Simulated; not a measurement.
# FOs3, PBE: a self-consistent calculation at fixed positions

Program: an electronic-structure code (development build), plane waves with its own PAW datasets. The cell is a known structure type with other elements put in, at an estimated volume. It was generated, and needn't be a real material.

## Input

Lengths are in Å, energies in eV and positions fractional. Keys for the starting density, mixing and convergence are left out.

```yaml
crystal:
  lattice:
    - [3.737669, 0.0, 0.0]
    - [0.0, 3.737669, 0.0]
    - [0.0, 0.0, 3.78208375]
  atoms:
    - { symbol: F, position: [0.0, 0.0, 0.0] }
    - { symbol: Os, position: [0.5, 0.5, 0.0] }
    - { symbol: Os, position: [0.0, 0.5, 0.5] }
    - { symbol: Os, position: [0.5, 0.0, 0.5] }
kpoints:
  mp_grid: { grid: [5, 5, 5], shift: [0.0, 0.0, 0.5] }
magnetization:
  spin_polarized: false
scf:
  occupations: { method: fermi_dirac }
hamiltonian:
  pseudopotentials: { kind: paw }
  xc: pbe
basis:
  ecutwfc: 420
```

## Result

- Free energy: -34954.0845 eV per cell, -8738.5211 eV per atom (its zero depends on the PAW datasets)
- Energy extrapolated to zero smearing: -34953.9805 eV per cell
- Valence electrons: 55
- k-points at the start of the run: 18
- Spin: not polarised

Electrons near each atom are the smooth valence density's integral over a sphere (radii in Å: F 0.96, Os 1.40). The spheres may overlap, only waves up to 11 Å⁻¹ are summed, and the values aren't ionic charges.

| Atom | Electrons |
|---|---|
| F 1 | 6.67 |
| Os 2 | 14.98 |
| Os 3 | 15.01 |
| Os 4 | 15.01 |

Long-wave Fourier components of the smooth valence density, as its integral over the cell times exp(-iG·r), in electrons:

| h k l | d, Å | Re | Im |
|---|---|---|---|
| 0 0 1 | 3.782 | -5.09 | 0.00 |
| 0 1 0 | 3.738 | -5.00 | 0.00 |
| 1 0 0 | 3.738 | -5.00 | 0.00 |
| 0 1 1 | 2.659 | -2.77 | 0.00 |
| 0 1 -1 | 2.659 | -2.77 | 0.00 |
| 1 0 1 | 2.659 | -2.77 | 0.00 |
| 1 0 -1 | 2.659 | -2.77 | 0.00 |
| 1 1 0 | 2.643 | -2.73 | 0.00 |
| 1 -1 0 | 2.643 | -2.73 | 0.00 |
| 1 1 1 | 2.166 | 21.9 | 0.00 |
| 1 1 -1 | 2.166 | 21.9 | 0.00 |
| 1 -1 1 | 2.166 | 21.9 | 0.00 |
| 1 -1 -1 | 2.166 | 21.9 | 0.00 |
| 0 0 2 | 1.891 | 17.5 | 0.00 |

This state isn't known to be the ground state.
